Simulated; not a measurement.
# Si4S4Hf4Nb6Se12, a composed functional: a self-consistent calculation at fixed positions

Program: an electronic-structure code (development build), plane waves with its own PAW datasets. The cell is a stack of two films. It was generated, and needn't be a real material.

## Input

Lengths are in Å, energies in eV and positions fractional. Keys for the starting density, mixing and convergence are left out.

```yaml
crystal:
  lattice:
    - [7.327245, -0.020071, 0.026964]
    - [0.443017, 3.452502, -0.021846]
    - [0.089538, -0.166409, 24.412761]
  atoms:
    - { symbol: Si, position: [0.959736, 0.208607, 0.117921] }
    - { symbol: Si, position: [0.933876, 0.159715, 0.281525] }
    - { symbol: Si, position: [0.949957, 0.694735, 0.047284] }
    - { symbol: Si, position: [0.958124, 0.666233, 0.200207] }
    - { symbol: S, position: [0.564291, 0.197403, 0.033857] }
    - { symbol: S, position: [0.564433, 0.234217, 0.207584] }
    - { symbol: S, position: [0.36595, 0.680922, 0.117416] }
    - { symbol: S, position: [0.299253, 0.778025, 0.291877] }
    - { symbol: Hf, position: [0.207281, 0.188954, 0.035691] }
    - { symbol: Hf, position: [0.240875, 0.152626, 0.202847] }
    - { symbol: Hf, position: [0.685416, 0.690612, 0.124021] }
    - { symbol: Hf, position: [0.671641, 0.708619, 0.287148] }
    - { symbol: Nb, position: [0.520561, 0.439768, 0.380853] }
    - { symbol: Nb, position: [0.417466, 0.961144, 0.494036] }
    - { symbol: Nb, position: [0.403153, 0.499575, 0.591179] }
    - { symbol: Nb, position: [0.326408, 0.053471, 0.700678] }
    - { symbol: Nb, position: [0.219304, 0.59111, 0.818132] }
    - { symbol: Nb, position: [0.179513, 0.111907, 0.912759] }
    - { symbol: Se, position: [0.222283, 0.039084, 0.422132] }
    - { symbol: Se, position: [0.18222, 0.565311, 0.516299] }
    - { symbol: Se, position: [0.107237, 0.108969, 0.62422] }
    - { symbol: Se, position: [0.037315, 0.727024, 0.729] }
    - { symbol: Se, position: [0.965727, 0.269901, 0.831715] }
    - { symbol: Se, position: [0.864356, 0.77619, 0.945845] }
    - { symbol: Se, position: [0.786604, 0.873134, 0.417951] }
    - { symbol: Se, position: [0.682855, 0.373238, 0.529773] }
    - { symbol: Se, position: [0.653304, 0.854139, 0.641346] }
    - { symbol: Se, position: [0.538522, 0.469471, 0.741657] }
    - { symbol: Se, position: [0.483775, 0.953408, 0.861396] }
    - { symbol: Se, position: [0.383072, 0.619971, 0.954837] }
kpoints:
  mp_grid: { grid: [3, 5, 1], shift: [0.0, 0.0, 0.5] }
magnetization:
  spin_polarized: false
scf:
  occupations: { method: fermi_dirac }
  lower_state_search: "off"
hamiltonian:
  pseudopotentials: { kind: paw }
  xc: { exchange: r2scan, correlation: pbe }
basis:
  ecutwfc: 500
```

## Result

- Free energy: -162228.1692 eV per cell, -5407.6056 eV per atom (its zero depends on the PAW datasets)
- Energy extrapolated to zero smearing: -162227.9354 eV per cell
- Valence electrons: 414
- k-points at the start of the run: 8
- Spin: not polarised

Electrons near each atom are the smooth valence density's integral over a sphere (radii in Å: Si 1.40, S 1.32, Hf 1.40, Nb 1.40, Se 1.40). The spheres may overlap, only waves up to 11 Å⁻¹ are summed, and the values aren't ionic charges.

| Atom | Electrons |
|---|---|
| Si 1 | 3.76 |
| Si 2 | 3.28 |
| Si 3 | 3.68 |
| Si 4 | 3.56 |
| S 5 | 5.29 |
| S 6 | 5.58 |
| S 7 | 5.55 |
| S 8 | 5.34 |
| Hf 9 | 24.04 |
| Hf 10 | 23.99 |
| Hf 11 | 24.14 |
| Hf 12 | 24.04 |
| Nb 13 | 11.06 |
| Nb 14 | 11.61 |
| Nb 15 | 11.38 |
| Nb 16 | 11.35 |
| Nb 17 | 11.43 |
| Nb 18 | 11.54 |
| Se 19 | 15.23 |
| Se 20 | 15.39 |
| Se 21 | 15.07 |
| Se 22 | 15.10 |
| Se 23 | 15.31 |
| Se 24 | 14.86 |
| Se 25 | 14.89 |
| Se 26 | 15.10 |
| Se 27 | 14.98 |
| Se 28 | 15.13 |
| Se 29 | 15.08 |
| Se 30 | 15.31 |

Long-wave Fourier components of the smooth valence density, as its integral over the cell times exp(-iG·r), in electrons:

| h k l | d, Å | Re | Im |
|---|---|---|---|
| 0 0 1 | 24.411 | 6.46 | 6.82 |
| 0 0 2 | 12.205 | 5.73 | -10.5 |
| 0 0 3 | 8.137 | -13.3 | 6.04 |
| 1 0 0 | 7.270 | -36.5 | -41.0 |
| 1 0 1 | 6.985 | 47.8 | 2.41 |
| 1 0 -1 | 6.950 | -9.28 | -32.8 |
| 1 0 2 | 6.271 | -0.46 | -12.3 |
| 1 0 -2 | 6.221 | 5.71 | -25.0 |
| 0 0 4 | 6.103 | 5.94 | 16.0 |
| 1 0 3 | 5.446 | 1.75 | 3.66 |
| 1 0 -3 | 5.397 | -7.99 | 15.8 |
| 0 0 5 | 4.882 | -4.07 | -10.4 |
| 1 0 4 | 4.695 | 24.1 | -26.3 |
| 1 0 -4 | 4.654 | -14.0 | -35.5 |

This state isn't known to be the ground state.
